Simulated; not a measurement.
# Ag2Ta4Ga2S8, r2SCAN: a self-consistent calculation at fixed positions

Program: an electronic-structure code (development build), plane waves with its own PAW datasets. The cell is a known structure type with other elements put in, then strained and with its atoms displaced. It was generated, and needn't be a real material.

## Input

Lengths are in Å, energies in eV and positions fractional. Keys for the starting density, mixing and convergence are left out.

```yaml
crystal:
  lattice:
    - [8.138051, -0.130675, -0.084238]
    - [-0.111408, 6.77132, 0.03692]
    - [-0.06832, 0.035122, 6.679034]
  atoms:
    - { symbol: Ag, position: [0.995251, 0.366273, 0.519069] }
    - { symbol: Ag, position: [0.498505, 0.645213, 0.041948] }
    - { symbol: Ta, position: [0.227852, 0.815812, 0.520132] }
    - { symbol: Ta, position: [0.25811, 0.162208, 0.029504] }
    - { symbol: Ta, position: [0.728544, 0.828949, 0.509304] }
    - { symbol: Ta, position: [0.743103, 0.174204, 0.022528] }
    - { symbol: Ga, position: [0.494827, 0.315054, 0.50906] }
    - { symbol: Ga, position: [0.991535, 0.676195, 0.018384] }
    - { symbol: S, position: [0.278621, 0.183231, 0.382573] }
    - { symbol: S, position: [0.211123, 0.82845, 0.870029] }
    - { symbol: S, position: [0.742818, 0.169867, 0.39899] }
    - { symbol: S, position: [0.760348, 0.807981, 0.929622] }
    - { symbol: S, position: [0.968709, 0.67317, 0.36259] }
    - { symbol: S, position: [0.509448, 0.333888, 0.874711] }
    - { symbol: S, position: [0.493278, 0.652685, 0.38765] }
    - { symbol: S, position: [0.009597, 0.359097, 0.864503] }
kpoints:
  mp_grid: { grid: [3, 3, 3], shift: [0.0, 0.0, 0.5] }
magnetization:
  spin_polarized: false
scf:
  occupations: { method: fermi_dirac, width: 0.0201 }
  lower_state_search: "off"
hamiltonian:
  pseudopotentials: { kind: paw }
  xc: r2scan
basis:
  ecutwfc: 500
```

## Result

- Free energy: -69811.6497 eV per cell, -4363.2281 eV per atom (its zero depends on the PAW datasets)
- Energy extrapolated to zero smearing: -69811.6370 eV per cell
- Valence electrons: 164
- k-points at the start of the run: 14
- Spin: not polarised

Electrons near each atom are the smooth valence density's integral over a sphere (radii in Å: Ag 1.40, Ta 1.40, Ga 1.40, S 1.32). The spheres may overlap, only waves up to 11 Å⁻¹ are summed, and the values aren't ionic charges.

| Atom | Electrons |
|---|---|
| Ag 1 | 18.20 |
| Ag 2 | 18.18 |
| Ta 3 | 11.02 |
| Ta 4 | 11.02 |
| Ta 5 | 11.09 |
| Ta 6 | 10.98 |
| Ga 7 | 12.27 |
| Ga 8 | 12.37 |
| S 9 | 5.59 |
| S 10 | 5.54 |
| S 11 | 5.50 |
| S 12 | 5.47 |
| S 13 | 5.59 |
| S 14 | 5.53 |
| S 15 | 5.59 |
| S 16 | 5.44 |

Long-wave Fourier components of the smooth valence density, as its integral over the cell times exp(-iG·r), in electrons:

| h k l | d, Å | Re | Im |
|---|---|---|---|
| 1 0 0 | 8.133 | -0.73 | 1.66 |
| 0 1 0 | 6.768 | -13.8 | 1.63 |
| 0 0 1 | 6.678 | -0.74 | -4.97 |
| 1 -1 0 | 5.287 | -1.15 | 0.45 |
| 1 0 -1 | 5.213 | -10.4 | -5.32 |
| 1 1 0 | 5.122 | -2.61 | -1.70 |
| 1 0 1 | 5.110 | -6.75 | 6.57 |
| 0 1 1 | 4.778 | 4.29 | 12.3 |
| 0 1 -1 | 4.729 | -1.86 | 12.3 |
| 1 -1 -1 | 4.189 | 9.40 | 3.13 |
| 1 -1 1 | 4.103 | 12.3 | -7.37 |
| 1 1 -1 | 4.074 | 9.10 | -0.43 |
| 2 0 0 | 4.067 | 17.2 | -1.03 |
| 1 1 1 | 4.054 | 8.06 | -0.69 |

This state isn't known to be the ground state.
